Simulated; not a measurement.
# Sc2Ce2Si2, PBE: a self-consistent calculation at fixed positions

Program: an electronic-structure code (development build), plane waves with its own PAW datasets. The cell is disordered. It was generated, and needn't be a real material.

## Input

Lengths are in Å, energies in eV and positions fractional. Keys for the starting density, mixing and convergence are left out.

```yaml
crystal:
  lattice:
    - [4.99936, -1.320641, -0.206119]
    - [-0.633646, 6.291654, -0.747572]
    - [0.405203, 0.217754, 4.820599]
  atoms:
    - { symbol: Sc, position: [0.046426, 0.452801, 0.64425] }
    - { symbol: Sc, position: [0.704222, 0.783396, 0.687474] }
    - { symbol: Ce, position: [0.106613, 0.788118, 0.176378] }
    - { symbol: Ce, position: [0.419953, 0.15619, 0.705769] }
    - { symbol: Si, position: [0.431613, 0.513238, 0.258234] }
    - { symbol: Si, position: [0.951387, 0.187287, 0.181033] }
kpoints:
  mp_grid: { grid: [4, 3, 4], shift: [0.5, 0.5, 0.5] }
magnetization:
  spin_polarized: false
scf:
  occupations: { method: fermi_dirac }
  lower_state_search: "off"
hamiltonian:
  pseudopotentials: { kind: paw }
  xc: pbe
basis:
  ecutwfc: 420
```

## Result

- Free energy: -18694.6826 eV per cell, -3115.7804 eV per atom (its zero depends on the PAW datasets)
- Energy extrapolated to zero smearing: -18694.4170 eV per cell
- Valence electrons: 54
- k-points at the start of the run: 24
- Spin: not polarised

Electrons near each atom are the smooth valence density's integral over a sphere (radii in Å: Sc 1.40, Ce 1.40, Si 1.40). The spheres may overlap, only waves up to 11 Å⁻¹ are summed, and the values aren't ionic charges.

| Atom | Electrons |
|---|---|
| Sc 1 | 9.66 |
| Sc 2 | 9.52 |
| Ce 3 | 9.49 |
| Ce 4 | 9.39 |
| Si 5 | 3.24 |
| Si 6 | 3.14 |

Long-wave Fourier components of the smooth valence density, as its integral over the cell times exp(-iG·r), in electrons:

| h k l | d, Å | Re | Im |
|---|---|---|---|
| 0 1 0 | 5.963 | -1.57 | 5.25 |
| 1 0 0 | 4.860 | 5.23 | -3.45 |
| 0 0 1 | 4.827 | -6.33 | 10.4 |
| 1 -1 0 | 4.621 | -1.20 | -2.54 |
| 0 1 -1 | 3.898 | -0.20 | 2.99 |
| 0 1 1 | 3.621 | 7.67 | 0.82 |
| 1 -1 1 | 3.443 | -2.81 | -2.59 |
| 1 0 1 | 3.428 | -4.68 | -6.97 |
| 1 0 -1 | 3.421 | 5.84 | 3.24 |
| 1 1 0 | 3.260 | -11.7 | 4.38 |
| 1 -1 -1 | 3.242 | 3.53 | -5.04 |
| 1 -2 0 | 3.049 | 5.34 | -11.9 |
| 0 2 0 | 2.981 | -5.93 | 3.02 |
| 1 1 -1 | 2.753 | 7.75 | 17.7 |

This state isn't known to be the ground state.
